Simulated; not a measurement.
# Te4Ag6Ge2, r2SCAN: a self-consistent calculation at fixed positions

Program: an electronic-structure code (development build), plane waves with its own PAW datasets. The cell is a known structure type with other elements put in, then strained and with its atoms displaced. It was generated, and needn't be a real material.

## Input

Lengths are in Å, energies in eV and positions fractional. Keys for the starting density, mixing and convergence are left out.

```yaml
crystal:
  lattice:
    - [4.492994, 0.022074, -0.008053]
    - [0.022842, 4.636355, 0.011547]
    - [-0.027046, 0.037481, 15.062964]
  atoms:
    - { symbol: Te, position: [0.040277, 0.523052, 0.134424] }
    - { symbol: Te, position: [0.572455, 0.463559, 0.632185] }
    - { symbol: Te, position: [0.955429, 0.5111, 0.889305] }
    - { symbol: Te, position: [0.486069, 0.484866, 0.385316] }
    - { symbol: Ag, position: [0.514297, 0.595334, 0.997194] }
    - { symbol: Ag, position: [0.996109, 0.548008, 0.488331] }
    - { symbol: Ag, position: [0.095509, 0.974754, 0.331277] }
    - { symbol: Ag, position: [0.485339, 0.000571, 0.811789] }
    - { symbol: Ag, position: [0.991022, 0.994502, 0.699728] }
    - { symbol: Ag, position: [0.507427, 0.006607, 0.177508] }
    - { symbol: Ge, position: [0.031775, 0.973728, 0.00309] }
    - { symbol: Ge, position: [0.498997, 0.985599, 0.465919] }
kpoints:
  mp_grid: { grid: [4, 4, 2], shift: [0.0, 0.5, 0.0] }
magnetization:
  spin_polarized: false
scf:
  occupations: { method: cold, width: 0.0755 }
  lower_state_search: "off"
hamiltonian:
  pseudopotentials: { kind: paw }
  xc: r2scan
basis:
  ecutwfc: 500
```

## Result

- Free energy: -82204.4600 eV per cell, -6850.3717 eV per atom (its zero depends on the PAW datasets)
- Energy extrapolated to zero smearing: -82204.4604 eV per cell
- Valence electrons: 206
- k-points at the start of the run: 16
- Spin: not polarised

Electrons near each atom are the smooth valence density's integral over a sphere (radii in Å: Te 1.40, Ag 1.40, Ge 1.40). The spheres may overlap, only waves up to 11 Å⁻¹ are summed, and the values aren't ionic charges.

| Atom | Electrons |
|---|---|
| Te 1 | 14.03 |
| Te 2 | 13.98 |
| Te 3 | 14.10 |
| Te 4 | 14.24 |
| Ag 5 | 18.06 |
| Ag 6 | 18.02 |
| Ag 7 | 17.90 |
| Ag 8 | 17.84 |
| Ag 9 | 17.85 |
| Ag 10 | 17.81 |
| Ge 11 | 12.64 |
| Ge 12 | 12.77 |

Long-wave Fourier components of the smooth valence density, as its integral over the cell times exp(-iG·r), in electrons:

| h k l | d, Å | Re | Im |
|---|---|---|---|
| 0 0 1 | 15.063 | 0.81 | -2.66 |
| 0 0 2 | 7.531 | 14.4 | 10.8 |
| 0 0 3 | 5.021 | 1.83 | -21.5 |
| 0 1 0 | 4.636 | 8.44 | 17.5 |
| 1 0 0 | 4.493 | -2.44 | -4.58 |
| 0 1 1 | 4.437 | 5.89 | 8.43 |
| 0 1 -1 | 4.425 | -1.34 | 7.45 |
| 1 0 -1 | 4.310 | 16.6 | -2.21 |
| 1 0 1 | 4.301 | -14.5 | 2.92 |
| 0 1 2 | 3.957 | -49.9 | 18.1 |
| 0 1 -2 | 3.939 | -41.5 | 10.3 |
| 1 0 -2 | 3.865 | -6.92 | 5.49 |
| 1 0 2 | 3.852 | 11.0 | 2.50 |
| 0 0 4 | 3.766 | -2.26 | 24.4 |

This state isn't known to be the ground state.
